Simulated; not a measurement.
# Ir2Ni2Tm, PBE: a self-consistent calculation at fixed positions

Program: an electronic-structure code (development build), plane waves with its own PAW datasets. The cell is a known structure type with other elements put in, then strained and with its atoms displaced. It was generated, and needn't be a real material.

## Input

Lengths are in Å, energies in eV and positions fractional. Keys for the starting density, mixing and convergence are left out.

```yaml
crystal:
  lattice:
    - [-0.045568, 4.031939, -0.133901]
    - [3.873129, -0.045568, 0.126259]
    - [1.765853, 2.150066, -4.557676]
  atoms:
    - { symbol: Ir, position: [0.367652, 0.380346, 0.269475] }
    - { symbol: Ir, position: [0.651695, 0.642432, 0.718522] }
    - { symbol: Ni, position: [0.741935, 0.240258, 0.509329] }
    - { symbol: Ni, position: [0.249193, 0.764682, 0.50146] }
    - { symbol: Tm, position: [0.001068, 0.009027, 0.000471] }
kpoints:
  mp_grid: { grid: [5, 5, 4], shift: [0.0, 0.5, 0.5] }
magnetization:
  spin_polarized: false
scf:
  occupations: { method: fermi_dirac }
  lower_state_search: "off"
hamiltonian:
  pseudopotentials: { kind: paw }
  xc: pbe
basis:
  ecutwfc: 420
```

## Result

- Free energy: -48459.6481 eV per cell, -9691.9296 eV per atom (its zero depends on the PAW datasets)
- Energy extrapolated to zero smearing: -48459.4093 eV per cell
- Valence electrons: 93
- k-points at the start of the run: 50
- Spin: not polarised

Electrons near each atom are the smooth valence density's integral over a sphere (radii in Å: Ir 1.40, Ni 1.38, Tm 1.40). The spheres may overlap, only waves up to 11 Å⁻¹ are summed, and the values aren't ionic charges.

| Atom | Electrons |
|---|---|
| Ir 1 | 16.55 |
| Ir 2 | 16.71 |
| Ni 3 | 18.95 |
| Ni 4 | 18.97 |
| Tm 5 | 21.02 |

Long-wave Fourier components of the smooth valence density, as its integral over the cell times exp(-iG·r), in electrons:

| h k l | d, Å | Re | Im |
|---|---|---|---|
| 0 0 1 | 4.539 | -16.7 | 0.84 |
| 1 0 1 | 3.773 | 1.64 | 0.21 |
| 0 1 0 | 3.642 | 3.81 | 0.10 |
| 1 0 0 | 3.592 | 2.13 | 0.75 |
| 0 1 1 | 3.478 | 1.59 | -0.46 |
| 1 -1 0 | 2.816 | 7.42 | -0.19 |
| 1 1 1 | 2.761 | 7.05 | -2.16 |
| 1 0 2 | 2.500 | 28.2 | 0.00 |
| 1 -1 1 | 2.499 | 37.0 | 0.82 |
| 0 1 -1 | 2.461 | 24.4 | -2.23 |
| 1 1 0 | 2.359 | 34.8 | -0.27 |
| 1 1 2 | 2.359 | 34.4 | -2.09 |
| 1 0 -1 | 2.345 | 27.2 | -1.24 |
| 0 1 2 | 2.312 | 26.5 | -0.82 |

This state isn't known to be the ground state.
